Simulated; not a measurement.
# Cs3GaF6, PBE: a self-consistent calculation at fixed positions

Program: an electronic-structure code (development build), plane waves with its own PAW datasets. The cell is a known structure type with other elements put in, then strained and with its atoms displaced. It was generated, and needn't be a real material.

## Input

Lengths are in Å, energies in eV and positions fractional. Keys for the starting density, mixing and convergence are left out.

```yaml
crystal:
  lattice:
    - [0.075819, 4.654664, 4.561209]
    - [4.638645, -0.043634, 4.680662]
    - [4.648695, 4.784166, -0.053684]
  atoms:
    - { symbol: Cs, position: [0.253756, 0.243791, 0.247922] }
    - { symbol: Cs, position: [0.744041, 0.750284, 0.74907] }
    - { symbol: Cs, position: [0.004802, 0.000417, 0.002973] }
    - { symbol: Ga, position: [0.503427, 0.497652, 0.504033] }
    - { symbol: F, position: [0.30733, 0.694123, 0.307615] }
    - { symbol: F, position: [0.311831, 0.696438, 0.683336] }
    - { symbol: F, position: [0.697689, 0.305706, 0.695892] }
    - { symbol: F, position: [0.69245, 0.309516, 0.308846] }
    - { symbol: F, position: [0.307527, 0.310387, 0.696599] }
    - { symbol: F, position: [0.689813, 0.695808, 0.304246] }
kpoints:
  mp_grid: { grid: [4, 4, 4], shift: [0.0, 0.0, 0.0] }
magnetization:
  spin_polarized: false
scf:
  occupations: { method: fermi_dirac, width: 0.0509 }
  lower_state_search: "off"
hamiltonian:
  pseudopotentials: { kind: paw }
  xc: pbe
basis:
  ecutwfc: 420
```

## Result

- Free energy: -25655.2938 eV per cell, -2565.5294 eV per atom (its zero depends on the PAW datasets)
- Energy extrapolated to zero smearing: -25655.2938 eV per cell
- Valence electrons: 82
- k-points at the start of the run: 36
- Spin: not polarised

Electrons near each atom are the smooth valence density's integral over a sphere (radii in Å: Cs 1.40, Ga 1.40, F 0.96). The spheres may overlap, only waves up to 11 Å⁻¹ are summed, and the values aren't ionic charges.

| Atom | Electrons |
|---|---|
| Cs 1 | 6.67 |
| Cs 2 | 6.68 |
| Cs 3 | 6.71 |
| Ga 4 | 14.82 |
| F 5 | 6.74 |
| F 6 | 6.79 |
| F 7 | 6.75 |
| F 8 | 6.78 |
| F 9 | 6.77 |
| F 10 | 6.77 |

Long-wave Fourier components of the smooth valence density, as its integral over the cell times exp(-iG·r), in electrons:

| h k l | d, Å | Re | Im |
|---|---|---|---|
| 0 0 1 | 5.457 | -19.0 | 0.08 |
| 0 1 0 | 5.443 | -18.6 | 0.02 |
| 1 1 1 | 5.378 | -19.3 | 0.26 |
| 1 0 0 | 5.261 | -19.4 | 0.14 |
| 1 0 1 | 4.738 | 21.2 | -0.46 |
| 1 1 0 | 4.645 | 21.5 | -1.04 |
| 0 1 1 | 4.605 | 21.7 | -1.01 |
| 0 1 -1 | 3.380 | 14.3 | 0.04 |
| 1 1 2 | 3.334 | 14.6 | -0.47 |
| 1 2 1 | 3.295 | 14.5 | 0.24 |
| 1 -1 0 | 3.272 | 13.9 | -0.09 |
| 2 1 1 | 3.257 | 14.0 | -0.31 |
| 1 0 -1 | 3.246 | 14.2 | 0.14 |
| 1 0 2 | 2.885 | -4.06 | -0.06 |

This state isn't known to be the ground state.
